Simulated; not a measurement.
# Pb4CuAu3Y4, PBE: a self-consistent calculation at fixed positions

Program: an electronic-structure code (development build), plane waves with its own PAW datasets. The cell is a crystal's, with a point defect. It was generated, and needn't be a real material.

## Input

Lengths are in Å, energies in eV and positions fractional. Keys for the starting density, mixing and convergence are left out.

```yaml
crystal:
  lattice:
    - [-3.38214, 3.408903, 6.613819]
    - [3.20061, -3.517821, 6.577513]
    - [3.347021, 3.519008, -0.072612]
  atoms:
    - { symbol: Pb, position: [0.004179, 0.002867, 0.960993] }
    - { symbol: Pb, position: [0.9845, 0.510437, 0.449561] }
    - { symbol: Pb, position: [0.512358, 0.980054, 0.542721] }
    - { symbol: Pb, position: [0.490012, 0.505606, 0.04455] }
    - { symbol: Cu, position: [0.079461, 0.153068, 0.470609] }
    - { symbol: Au, position: [0.119941, 0.620514, 0.946166] }
    - { symbol: Au, position: [0.596952, 0.190373, 0.07728] }
    - { symbol: Au, position: [0.657057, 0.570751, 0.547868] }
    - { symbol: "Y", position: [0.259331, 0.224133, 0.980402] }
    - { symbol: "Y", position: [0.249863, 0.770308, 0.503366] }
    - { symbol: "Y", position: [0.7589, 0.208354, 0.496365] }
    - { symbol: "Y", position: [0.76787, 0.714176, 7.8e-05] }
kpoints:
  mp_grid: { grid: [3, 3, 4], shift: [0.5, 0.5, 0.5] }
magnetization:
  spin_polarized: false
scf:
  occupations: { method: fermi_dirac }
  lower_state_search: "off"
hamiltonian:
  pseudopotentials: { kind: paw }
  xc: pbe
basis:
  ecutwfc: 420
```

## Result

- Free energy: -109097.2455 eV per cell, -9091.4371 eV per atom (its zero depends on the PAW datasets)
- Energy extrapolated to zero smearing: -109097.2093 eV per cell
- Valence electrons: 176
- k-points at the start of the run: 18
- Spin: not polarised

Electrons near each atom are the smooth valence density's integral over a sphere (radii in Å: Pb 1.40, Cu 1.40, Au 1.40, Y 1.40). The spheres may overlap, only waves up to 11 Å⁻¹ are summed, and the values aren't ionic charges.

| Atom | Electrons |
|---|---|
| Pb 1 | 12.17 |
| Pb 2 | 12.23 |
| Pb 3 | 12.14 |
| Pb 4 | 12.30 |
| Cu 5 | 18.58 |
| Au 6 | 17.99 |
| Au 7 | 18.19 |
| Au 8 | 18.07 |
| Y 9 | 8.86 |
| Y 10 | 8.83 |
| Y 11 | 9.14 |
| Y 12 | 8.92 |

Long-wave Fourier components of the smooth valence density, as its integral over the cell times exp(-iG·r), in electrons:

| h k l | d, Å | Re | Im |
|---|---|---|---|
| 1 0 0 | 7.764 | 5.72 | 5.03 |
| 0 1 0 | 7.699 | -8.74 | -8.90 |
| 1 1 0 | 6.593 | 7.13 | -3.46 |
| 0 0 1 | 4.849 | -3.02 | -0.47 |
| 1 -1 0 | 4.772 | 0.07 | -10.6 |
| 0 1 -1 | 4.216 | 8.43 | 3.64 |
| 1 0 1 | 4.156 | -3.32 | -4.97 |
| 1 0 -1 | 4.071 | -9.98 | -11.8 |
| 2 1 0 | 4.006 | 0.96 | -7.06 |
| 0 1 1 | 3.998 | -18.3 | 2.13 |
| 1 2 0 | 3.979 | 2.52 | -7.92 |
| 1 1 -1 | 3.965 | 4.91 | 55.8 |
| 2 0 0 | 3.882 | 19.7 | -49.7 |
| 1 1 1 | 3.850 | 11.4 | 50.5 |

This state isn't known to be the ground state.
